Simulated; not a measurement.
# H8Na2Ga2, r2SCAN: a self-consistent calculation at fixed positions

Program: an electronic-structure code (development build), plane waves with its own PAW datasets. The cell is a slab in vacuum. It was generated, and needn't be a real material.

## Input

Lengths are in Å, energies in eV and positions fractional. Keys for the starting density, mixing and convergence are left out.

```yaml
crystal:
  lattice:
    - [6.507395, 0.0, 0.0]
    - [3.186761, 7.860128, 0.0]
    - [0.0, 0.0, 10.392628]
  atoms:
    - { symbol: H, position: [0.933729, 0.302622, 0.092276] }
    - { symbol: H, position: [0.232355, 0.765694, 0.020122] }
    - { symbol: H, position: [0.149767, 0.914578, 0.241885] }
    - { symbol: H, position: [0.406431, 0.368623, 0.170728] }
    - { symbol: H, position: [0.995498, 0.57795, 0.228162] }
    - { symbol: H, position: [0.427034, 0.969808, 0.079453] }
    - { symbol: H, position: [0.557146, 0.696339, 0.177814] }
    - { symbol: H, position: [0.739623, 0.092453, 0.036739] }
    - { symbol: Na, position: [0.719214, 0.443084, 0.2679] }
    - { symbol: Na, position: [0.821384, 0.843406, 0.127544] }
    - { symbol: Ga, position: [0.209248, 0.439434, 0.284497] }
    - { symbol: Ga, position: [0.329238, 0.83507, 0.128089] }
kpoints:
  mp_grid: { grid: [3, 3, 1], shift: [0.0, 0.5, 0.0] }
magnetization:
  spin_polarized: false
scf:
  occupations: { method: fermi_dirac }
  lower_state_search: "off"
hamiltonian:
  pseudopotentials: { kind: paw }
  xc: r2scan
basis:
  ecutwfc: 500
```

## Result

- Free energy: -10679.2748 eV per cell, -889.9396 eV per atom (its zero depends on the PAW datasets)
- Energy extrapolated to zero smearing: -10679.1556 eV per cell
- Valence electrons: 52
- k-points at the start of the run: 5
- Spin: not polarised

Electrons near each atom are the smooth valence density's integral over a sphere (radii in Å: H 0.66, Na 1.40, Ga 1.40). The spheres may overlap, only waves up to 11 Å⁻¹ are summed, and the values aren't ionic charges.

| Atom | Electrons |
|---|---|
| H 1 | 0.49 |
| H 2 | 0.70 |
| H 3 | 0.66 |
| H 4 | 0.61 |
| H 5 | 0.69 |
| H 6 | 0.67 |
| H 7 | 0.70 |
| H 8 | 0.48 |
| Na 9 | 8.16 |
| Na 10 | 8.17 |
| Ga 11 | 11.96 |
| Ga 12 | 12.61 |

Long-wave Fourier components of the smooth valence density, as the integral over the cell of the density times exp(-iG·r), in electrons:

| h k l | d, Å | Re | Im |
|---|---|---|---|
| 0 0 1 | 10.393 | 16.0 | -40.9 |
| 0 1 0 | 7.860 | -7.53 | 10.8 |
| 0 1 1 | 6.269 | 17.1 | 23.7 |
| 0 1 -1 | 6.269 | 5.46 | 1.90 |
| 1 0 0 | 6.031 | -0.81 | -7.55 |
| 1 1 0 | 5.994 | 0.14 | -1.35 |
| 1 0 1 | 5.216 | -8.35 | -0.50 |
| 1 0 -1 | 5.216 | 3.45 | -0.69 |
| 0 0 2 | 5.196 | -18.7 | -16.9 |
| 1 1 1 | 5.193 | 2.52 | -2.70 |
| 1 1 -1 | 5.193 | 3.75 | -4.88 |
| 0 1 2 | 4.335 | 34.2 | -10.5 |
| 0 1 -2 | 4.335 | -0.33 | 19.8 |
| 1 -1 0 | 4.098 | -5.16 | 3.71 |

This state isn't known to be the ground state.
